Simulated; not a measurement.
# Al6Cr2O2, r2SCAN: a self-consistent calculation at fixed positions

Program: an electronic-structure code (development build), plane waves with its own PAW datasets. The cell is a known structure type with other elements put in, at an estimated volume. It was generated, and needn't be a real material.

## Input

Lengths are in Å, energies in eV and positions fractional. Keys for the starting density, mixing and convergence are left out.

```yaml
crystal:
  lattice:
    - [3.93837324, 0.0, 0.0]
    - [0.0, 3.93837324, 0.0]
    - [0.0, 0.0, 7.87674647]
  atoms:
    - { symbol: Al, position: [0.0, 0.5, 0.25] }
    - { symbol: Al, position: [0.0, 0.5, 0.75] }
    - { symbol: Al, position: [0.5, 0.0, 0.25] }
    - { symbol: Al, position: [0.5, 0.0, 0.75] }
    - { symbol: Al, position: [0.5, 0.5, 0.0] }
    - { symbol: Al, position: [0.5, 0.5, 0.5] }
    - { symbol: Cr, position: [0.0, 0.0, 0.0] }
    - { symbol: Cr, position: [0.0, 0.0, 0.5] }
    - { symbol: O, position: [0.5, 0.5, 0.25] }
    - { symbol: O, position: [0.5, 0.5, 0.75] }
kpoints:
  mp_grid: { grid: [5, 5, 3], shift: [0.5, 0.5, 0.5] }
magnetization:
  spin_polarized: true
scf:
  occupations: { method: fermi_dirac }
hamiltonian:
  pseudopotentials: { kind: paw }
  xc: r2scan
basis:
  ecutwfc: 500
```

## Result

- Free energy: -11144.1484 eV per cell, -1114.4148 eV per atom (its zero depends on the PAW datasets)
- Energy extrapolated to zero smearing: -11144.0856 eV per cell
- Valence electrons: 58
- k-points at the start of the run: 12
- Spin: collinear
- Total spin moment of the cell: about 4.4 μB

Electrons near each atom are the smooth valence density's integral over a sphere (radii in Å: Al 1.40, Cr 1.40, O 0.95). The spheres may overlap, only waves up to 11 Å⁻¹ are summed, and the values aren't ionic charges. The spin moments are the program's own, from other spheres that don't overlap.

| Atom | Electrons | Spin moment, μB |
|---|---|---|
| Al 1 | 2.67 | -0.04 |
| Al 2 | 2.67 | -0.04 |
| Al 3 | 2.67 | -0.04 |
| Al 4 | 2.67 | -0.04 |
| Al 5 | 2.67 | -0.04 |
| Al 6 | 2.67 | -0.04 |
| Cr 7 | 13.41 | 2.56 |
| Cr 8 | 13.41 | 2.56 |
| O 9 | 5.99 | -0.07 |
| O 10 | 5.99 | -0.07 |

Long-wave Fourier components of the smooth valence density, as its integral over the cell times exp(-iG·r), in electrons:

| h k l | d, Å | Re | Im |
|---|---|---|---|
| 0 1 0 | 3.938 | 9.91 | 0.00 |
| 1 0 0 | 3.938 | 9.91 | 0.00 |
| 0 0 2 | 3.938 | 9.90 | 0.00 |
| 1 1 0 | 2.785 | 25.5 | 0.00 |
| 1 -1 0 | 2.785 | 25.5 | 0.00 |
| 0 1 2 | 2.785 | 25.5 | 0.00 |
| 0 1 -2 | 2.785 | 25.5 | 0.00 |
| 1 0 2 | 2.785 | 25.5 | 0.00 |
| 1 0 -2 | 2.785 | 25.5 | 0.00 |
| 1 1 2 | 2.274 | 7.51 | 0.00 |
| 1 1 -2 | 2.274 | 7.51 | 0.00 |
| 1 -1 2 | 2.274 | 7.51 | 0.00 |
| 1 -1 -2 | 2.274 | 7.51 | 0.00 |
| 0 2 0 | 1.969 | 18.3 | 0.00 |

This state isn't known to be the ground state.
